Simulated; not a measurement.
# O2Na5SNi, a composed functional: a self-consistent calculation at fixed positions

Program: an electronic-structure code (development build), plane waves with its own PAW datasets. The cell is disordered. It was generated, and needn't be a real material.

## Input

Lengths are in Å, energies in eV and positions fractional. Keys for the starting density, mixing and convergence are left out.

```yaml
crystal:
  lattice:
    - [6.574473, -0.260032, 0.522395]
    - [-0.645664, 4.752331, 1.034415]
    - [0.140239, -0.402758, 6.128346]
  atoms:
    - { symbol: O, position: [0.014204, 0.787974, 0.872262] }
    - { symbol: O, position: [0.279889, 0.575124, 0.472314] }
    - { symbol: Na, position: [0.36267, 0.085556, 0.6249] }
    - { symbol: Na, position: [0.95783, 0.474405, 0.28216] }
    - { symbol: Na, position: [0.666083, 0.917862, 0.254106] }
    - { symbol: Na, position: [0.876767, 0.307861, 0.800772] }
    - { symbol: S, position: [0.274658, 0.600843, 0.934055] }
    - { symbol: Na, position: [0.241012, 0.058827, 0.139269] }
    - { symbol: Ni, position: [0.648621, 0.758856, 0.819392] }
kpoints:
  mp_grid: { grid: [3, 4, 3], shift: [0.5, 0.5, 0.5] }
magnetization:
  spin_polarized: false
scf:
  occupations: { method: fermi_dirac, width: 0.0139 }
  lower_state_search: "off"
hamiltonian:
  pseudopotentials: { kind: paw }
  xc:
    exchange: { pbe: { weight: 1.0, kappa: 1.287, mu: 0.2147 } }
    correlation: pbe
basis:
  ecutwfc: 420
```

## Result

- Free energy: -15317.8156 eV per cell, -1701.9795 eV per atom (its zero depends on the PAW datasets)
- Energy extrapolated to zero smearing: -15317.8123 eV per cell
- Valence electrons: 81
- k-points at the start of the run: 18
- Spin: not polarised

Electrons near each atom are the smooth valence density's integral over a sphere (radii in Å: O 0.95, Na 1.40, S 1.32, Ni 1.38). The spheres may overlap, only waves up to 11 Å⁻¹ are summed, and the values aren't ionic charges.

| Atom | Electrons |
|---|---|
| O 1 | 5.42 |
| O 2 | 5.36 |
| Na 3 | 8.23 |
| Na 4 | 8.26 |
| Na 5 | 8.22 |
| Na 6 | 8.25 |
| S 7 | 5.17 |
| Na 8 | 8.26 |
| Ni 9 | 17.15 |

Long-wave Fourier components of the smooth valence density, as its integral over the cell times exp(-iG·r), in electrons:

| h k l | d, Å | Re | Im |
|---|---|---|---|
| 1 0 0 | 6.468 | -1.47 | 2.72 |
| 0 0 1 | 6.029 | 10.0 | 11.5 |
| 0 1 0 | 4.784 | 3.76 | 15.2 |
| 1 0 1 | 4.725 | -4.52 | 0.11 |
| 1 -1 0 | 4.204 | -3.01 | 9.13 |
| 1 0 -1 | 4.151 | 12.9 | 13.4 |
| 0 1 1 | 4.085 | -4.81 | 7.46 |
| 1 1 0 | 3.567 | -23.8 | -11.8 |
| 1 -1 -1 | 3.548 | 9.14 | -7.97 |
| 0 1 -1 | 3.482 | 11.1 | 8.91 |
| 1 1 1 | 3.367 | 7.54 | -3.82 |
| 1 -1 1 | 3.357 | 5.63 | 8.17 |
| 2 0 0 | 3.234 | -11.8 | -1.40 |
| 2 0 1 | 3.017 | -3.02 | -8.97 |

This state isn't known to be the ground state.
